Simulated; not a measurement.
# GaErPd, ωPBEh: a self-consistent calculation at fixed positions

Program: an electronic-structure code (development build), plane waves with its own PAW datasets. The cell is a known structure type with other elements put in, at an estimated volume. It was generated, and needn't be a real material.

## Input

Lengths are in Å, energies in eV and positions fractional. Keys for the starting density, mixing and convergence are left out.

```yaml
crystal:
  lattice:
    - [0.0, 3.118366, 3.118366]
    - [3.118366, 0.0, 3.118366]
    - [3.118366, 3.118366, 0.0]
  atoms:
    - { symbol: Ga, position: [0.0, 0.0, 0.0] }
    - { symbol: Er, position: [0.5, 0.5, 0.5] }
    - { symbol: Pd, position: [0.25, 0.25, 0.25] }
kpoints:
  mp_grid: { grid: [3, 3, 3], shift: [0, 0, 0] }
magnetization:
  spin_polarized: false
scf:
  occupations: { method: fermi_dirac, width: 0.121 }
hamiltonian:
  pseudopotentials: { kind: paw }
  xc: wpbeh
basis:
  ecutwfc: 420
```

## Result

The hybrid ran on the mesh above. Its free energy and density were then corrected to a 5×5×5 mesh, by adding the change that a PBE run showed between the two meshes.

- Free energy: -22833.9487 eV per cell, -7611.3162 eV per atom (its zero depends on the PAW datasets)
- Valence electrons: 53
- Spin: not polarised

Electrons near each atom are the smooth valence density's integral over a sphere (radii in Å: Ga 1.40, Er 1.40, Pd 1.40). The spheres may overlap, only waves up to 11 Å⁻¹ are summed, and the values aren't ionic charges.

| Atom | Electrons |
|---|---|
| Ga 1 | 12.04 |
| Er 2 | 20.28 |
| Pd 3 | 17.54 |

Long-wave Fourier components of the smooth valence density, as the integral over the cell of the density times exp(-iG·r), in electrons:

| h k l | d, Å | Re | Im |
|---|---|---|---|
| 0 1 0 | 3.601 | -6.28 | -13.3 |
| 1 0 0 | 3.601 | -6.28 | -13.3 |
| 0 0 1 | 3.601 | -6.28 | -13.3 |
| 1 1 1 | 3.601 | -6.28 | 13.3 |
| 0 1 1 | 3.118 | 12.2 | 0.00 |
| 1 0 1 | 3.118 | 12.2 | 0.00 |
| 1 1 0 | 3.118 | 12.2 | 0.00 |
| 0 1 -1 | 2.205 | 27.4 | 0.00 |
| 1 0 -1 | 2.205 | 27.4 | 0.00 |
| 1 1 2 | 2.205 | 27.4 | 0.00 |
| 1 2 1 | 2.205 | 27.4 | 0.00 |
| 1 -1 0 | 2.205 | 27.4 | 0.00 |
| 2 1 1 | 2.205 | 27.4 | 0.00 |
| 2 2 1 | 1.880 | -2.98 | -6.65 |

A later search on this cell and these settings reached a lower state, so the state above isn't the ground state. Spin polarisation was switched off, and a magnetic state may lie much lower.
